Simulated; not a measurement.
# Gd3Al7Ag2, PBE: a self-consistent calculation at fixed positions

Program: an electronic-structure code (development build), plane waves with its own PAW datasets. The cell is a crystal's, with a point defect. It was generated, and needn't be a real material.

## Input

Lengths are in Å, energies in eV and positions fractional. Keys for the starting density, mixing and convergence are left out.

```yaml
crystal:
  lattice:
    - [2.729704, 4.552423, 0.02369]
    - [-2.872001, 4.634579, -0.043394]
    - [0.153406, -3.080302, 8.724823]
  atoms:
    - { symbol: Gd, position: [0.049538, 0.968669, 0.008718] }
    - { symbol: Gd, position: [0.1827, 0.114501, 0.412507] }
    - { symbol: Gd, position: [0.86193, 0.829181, 0.544634] }
    - { symbol: Al, position: [0.577875, 0.088924, 0.244862] }
    - { symbol: Al, position: [0.654247, 0.583186, 0.277507] }
    - { symbol: Al, position: [0.064565, 0.586068, 0.255225] }
    - { symbol: Ag, position: [0.451622, 0.908068, 0.725787] }
    - { symbol: Al, position: [0.90027, 0.410869, 0.735536] }
    - { symbol: Al, position: [0.434259, 0.425475, 0.746711] }
    - { symbol: Al, position: [0.499306, 0.463711, 0.50067] }
    - { symbol: Ag, position: [0.351208, 0.346117, 0.010377] }
    - { symbol: Al, position: [0.641226, 0.650651, 0.00662] }
kpoints:
  mp_grid: { grid: [4, 4, 2], shift: [0.0, 0.5, 0.0] }
magnetization:
  spin_polarized: false
scf:
  occupations: { method: fermi_dirac }
  lower_state_search: "off"
hamiltonian:
  pseudopotentials: { kind: paw }
  xc: pbe
basis:
  ecutwfc: 420
```

## Result

- Free energy: -46921.8262 eV per cell, -3910.1522 eV per atom (its zero depends on the PAW datasets)
- Energy extrapolated to zero smearing: -46920.6265 eV per cell
- Valence electrons: 113
- k-points at the start of the run: 16
- Spin: not polarised

Electrons near each atom are the smooth valence density's integral over a sphere (radii in Å: Gd 1.40, Al 1.40, Ag 1.40). The spheres may overlap, only waves up to 11 Å⁻¹ are summed, and the values aren't ionic charges.

| Atom | Electrons |
|---|---|
| Gd 1 | 15.87 |
| Gd 2 | 16.04 |
| Gd 3 | 16.07 |
| Al 4 | 2.32 |
| Al 5 | 2.49 |
| Al 6 | 2.42 |
| Ag 7 | 18.25 |
| Al 8 | 2.19 |
| Al 9 | 2.32 |
| Al 10 | 2.41 |
| Ag 11 | 18.21 |
| Al 12 | 2.24 |

Long-wave Fourier components of the smooth valence density, as its integral over the cell times exp(-iG·r), in electrons:

| h k l | d, Å | Re | Im |
|---|---|---|---|
| 0 0 1 | 8.716 | 0.86 | 9.00 |
| 0 1 0 | 4.745 | 28.7 | 1.63 |
| 1 0 0 | 4.658 | -0.06 | -20.9 |
| 0 1 -1 | 4.578 | 3.51 | -21.9 |
| 1 1 -1 | 4.526 | 12.9 | 20.0 |
| 1 0 -1 | 4.412 | -2.01 | 0.18 |
| 0 0 2 | 4.358 | 27.4 | -3.16 |
| 1 1 0 | 4.327 | -10.4 | 0.53 |
| 1 0 1 | 3.859 | -10.9 | -27.7 |
| 0 1 1 | 3.851 | -25.1 | -5.53 |
| 1 1 -2 | 3.764 | -2.64 | 24.7 |
| 0 1 -2 | 3.595 | -11.1 | -11.2 |
| 1 0 -2 | 3.471 | 12.1 | -12.3 |
| 1 1 1 | 3.444 | 17.6 | 4.35 |

This state isn't known to be the ground state.
